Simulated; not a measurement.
# Sn2Cd2S8Li3, a composed functional: a self-consistent calculation at fixed positions

Program: an electronic-structure code (development build), plane waves with its own PAW datasets. The cell is a crystal's, with a point defect. It was generated, and needn't be a real material.

## Input

Lengths are in Å, energies in eV and positions fractional. Keys for the starting density, mixing and convergence are left out.

```yaml
crystal:
  lattice:
    - [7.862339, 0.061292, -0.114817]
    - [0.053687, 6.927687, -0.045566]
    - [-0.093646, -0.042428, 6.545711]
  atoms:
    - { symbol: Sn, position: [0.529865, 0.149057, 0.825954] }
    - { symbol: Sn, position: [0.986399, 0.824156, 0.274685] }
    - { symbol: Cd, position: [0.504, 0.827392, 0.334608] }
    - { symbol: Cd, position: [0.005729, 0.148492, 0.816618] }
    - { symbol: S, position: [0.49077, 0.184577, 0.186755] }
    - { symbol: S, position: [0.016471, 0.794039, 0.676661] }
    - { symbol: S, position: [0.51353, 0.83986, 0.688195] }
    - { symbol: S, position: [0.992017, 0.16073, 0.235658] }
    - { symbol: S, position: [0.283305, 0.3316, 0.673418] }
    - { symbol: S, position: [0.244798, 0.662379, 0.188013] }
    - { symbol: S, position: [0.739601, 0.361931, 0.686079] }
    - { symbol: S, position: [0.756198, 0.651853, 0.207119] }
    - { symbol: Li, position: [0.279173, 0.665205, 0.797503] }
    - { symbol: Li, position: [0.77697, 0.337031, 0.279188] }
    - { symbol: Li, position: [0.740065, 0.667765, 0.808968] }
kpoints:
  mp_grid: { grid: [3, 3, 3], shift: [0.0, 0.5, 0.5] }
magnetization:
  spin_polarized: false
scf:
  occupations: { method: fermi_dirac }
  lower_state_search: "off"
hamiltonian:
  pseudopotentials: { kind: paw }
  xc: { exchange: { rpw86: 0.72, rpbe: 0.28 }, correlation: pbe }
basis:
  ecutwfc: 420
```

## Result

- Free energy: -36638.8009 eV per cell, -2442.5867 eV per atom (its zero depends on the PAW datasets)
- Energy extrapolated to zero smearing: -36638.6836 eV per cell
- Valence electrons: 125
- k-points at the start of the run: 14
- Spin: not polarised

Electrons near each atom are the smooth valence density's integral over a sphere (radii in Å: Sn 1.40, Cd 1.40, S 1.32, Li 1.40). The spheres may overlap, only waves up to 11 Å⁻¹ are summed, and the values aren't ionic charges.

| Atom | Electrons |
|---|---|
| Sn 1 | 12.39 |
| Sn 2 | 12.47 |
| Cd 3 | 18.86 |
| Cd 4 | 18.59 |
| S 5 | 5.24 |
| S 6 | 5.27 |
| S 7 | 5.56 |
| S 8 | 5.34 |
| S 9 | 5.19 |
| S 10 | 5.30 |
| S 11 | 5.32 |
| S 12 | 5.54 |
| Li 13 | 2.89 |
| Li 14 | 3.17 |
| Li 15 | 3.01 |

Long-wave Fourier components of the smooth valence density, as its integral over the cell times exp(-iG·r), in electrons:

| h k l | d, Å | Re | Im |
|---|---|---|---|
| 1 0 0 | 7.859 | -1.07 | 5.76 |
| 0 1 0 | 6.927 | 25.6 | 5.15 |
| 0 0 1 | 6.543 | 0.19 | 1.15 |
| 1 1 0 | 5.236 | 2.41 | -9.37 |
| 1 -1 0 | 5.158 | -1.06 | 8.10 |
| 1 0 -1 | 5.101 | 5.28 | -7.03 |
| 1 0 1 | 4.959 | 9.80 | 6.68 |
| 0 1 -1 | 4.787 | -33.4 | -18.1 |
| 0 1 1 | 4.727 | 36.7 | -14.9 |
| 1 1 -1 | 4.147 | 5.25 | 0.08 |
| 1 -1 -1 | 4.069 | 4.28 | -8.62 |
| 1 -1 1 | 4.032 | 1.48 | 0.99 |
| 1 1 1 | 4.032 | 4.47 | 9.91 |
| 2 0 0 | 3.930 | 43.5 | -2.15 |

This state isn't known to be the ground state.
